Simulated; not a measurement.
# Zr4Pb2Zn10, PBE: a self-consistent calculation at fixed positions

Program: an electronic-structure code (development build), plane waves with its own PAW datasets. The cell is disordered. It was generated, and needn't be a real material.

## Input

Lengths are in Å, energies in eV and positions fractional. Keys for the starting density, mixing and convergence are left out.

```yaml
crystal:
  lattice:
    - [5.846455, 1.308407, 1.409695]
    - [-0.112773, 8.283506, -0.383373]
    - [-3.775816, -0.350093, 4.928035]
  atoms:
    - { symbol: Zr, position: [0.122832, 0.680587, 0.625558] }
    - { symbol: Zr, position: [0.802271, 0.572553, 0.132812] }
    - { symbol: Zr, position: [0.082663, 0.999342, 0.385071] }
    - { symbol: Zr, position: [0.419274, 0.695857, 0.337994] }
    - { symbol: Pb, position: [0.115258, 0.275018, 0.698068] }
    - { symbol: Pb, position: [0.767984, 0.237853, 0.841919] }
    - { symbol: Zn, position: [0.655586, 0.891715, 0.222833] }
    - { symbol: Zn, position: [0.458634, 0.884785, 0.79569] }
    - { symbol: Zn, position: [0.157567, 0.028187, 0.969424] }
    - { symbol: Zn, position: [0.802206, 0.525901, 0.693799] }
    - { symbol: Zn, position: [0.504352, 0.141383, 0.011533] }
    - { symbol: Zn, position: [0.457018, 0.392195, 0.486951] }
    - { symbol: Zn, position: [0.978523, 0.796819, 0.980642] }
    - { symbol: Zn, position: [0.118335, 0.282072, 0.221081] }
    - { symbol: Zn, position: [0.371527, 0.46496, 0.991779] }
    - { symbol: Zn, position: [0.74831, 0.303455, 0.314442] }
kpoints:
  mp_grid: { grid: [3, 3, 3], shift: [0.5, 0.0, 0.5] }
magnetization:
  spin_polarized: false
scf:
  occupations: { method: fermi_dirac }
  lower_state_search: "off"
hamiltonian:
  pseudopotentials: { kind: paw }
  xc: pbe
basis:
  ecutwfc: 420
```

## Result

- Free energy: -73731.0283 eV per cell, -4608.1893 eV per atom (its zero depends on the PAW datasets)
- Energy extrapolated to zero smearing: -73730.8651 eV per cell
- Valence electrons: 196
- k-points at the start of the run: 14
- Spin: not polarised

Electrons near each atom are the smooth valence density's integral over a sphere (radii in Å: Zr 1.40, Pb 1.40, Zn 1.40). The spheres may overlap, only waves up to 11 Å⁻¹ are summed, and the values aren't ionic charges.

| Atom | Electrons |
|---|---|
| Zr 1 | 10.05 |
| Zr 2 | 10.16 |
| Zr 3 | 10.13 |
| Zr 4 | 10.12 |
| Pb 5 | 12.56 |
| Pb 6 | 12.50 |
| Zn 7 | 11.53 |
| Zn 8 | 11.46 |
| Zn 9 | 11.69 |
| Zn 10 | 11.64 |
| Zn 11 | 11.81 |
| Zn 12 | 11.61 |
| Zn 13 | 11.46 |
| Zn 14 | 11.69 |
| Zn 15 | 11.58 |
| Zn 16 | 11.73 |

Long-wave Fourier components of the smooth valence density, as its integral over the cell times exp(-iG·r), in electrons:

| h k l | d, Å | Re | Im |
|---|---|---|---|
| 0 1 0 | 8.144 | -6.20 | -15.3 |
| 0 0 1 | 5.679 | 20.6 | -2.79 |
| 1 0 0 | 5.540 | 2.61 | -1.30 |
| 1 0 -1 | 5.118 | -9.67 | -3.56 |
| 1 1 0 | 4.991 | 5.40 | -13.5 |
| 1 1 -1 | 4.695 | -15.6 | 11.6 |
| 0 1 -1 | 4.677 | 17.6 | 2.72 |
| 0 1 1 | 4.639 | 18.9 | -4.94 |
| 1 -1 0 | 4.257 | 2.59 | -9.23 |
| 0 2 0 | 4.072 | -11.5 | 16.3 |
| 1 -1 -1 | 4.044 | -10.9 | 6.84 |
| 1 2 0 | 3.584 | -13.3 | -14.4 |
| 1 2 -1 | 3.477 | -11.1 | -5.66 |
| 1 0 1 | 3.352 | 5.94 | 6.64 |

This state isn't known to be the ground state.
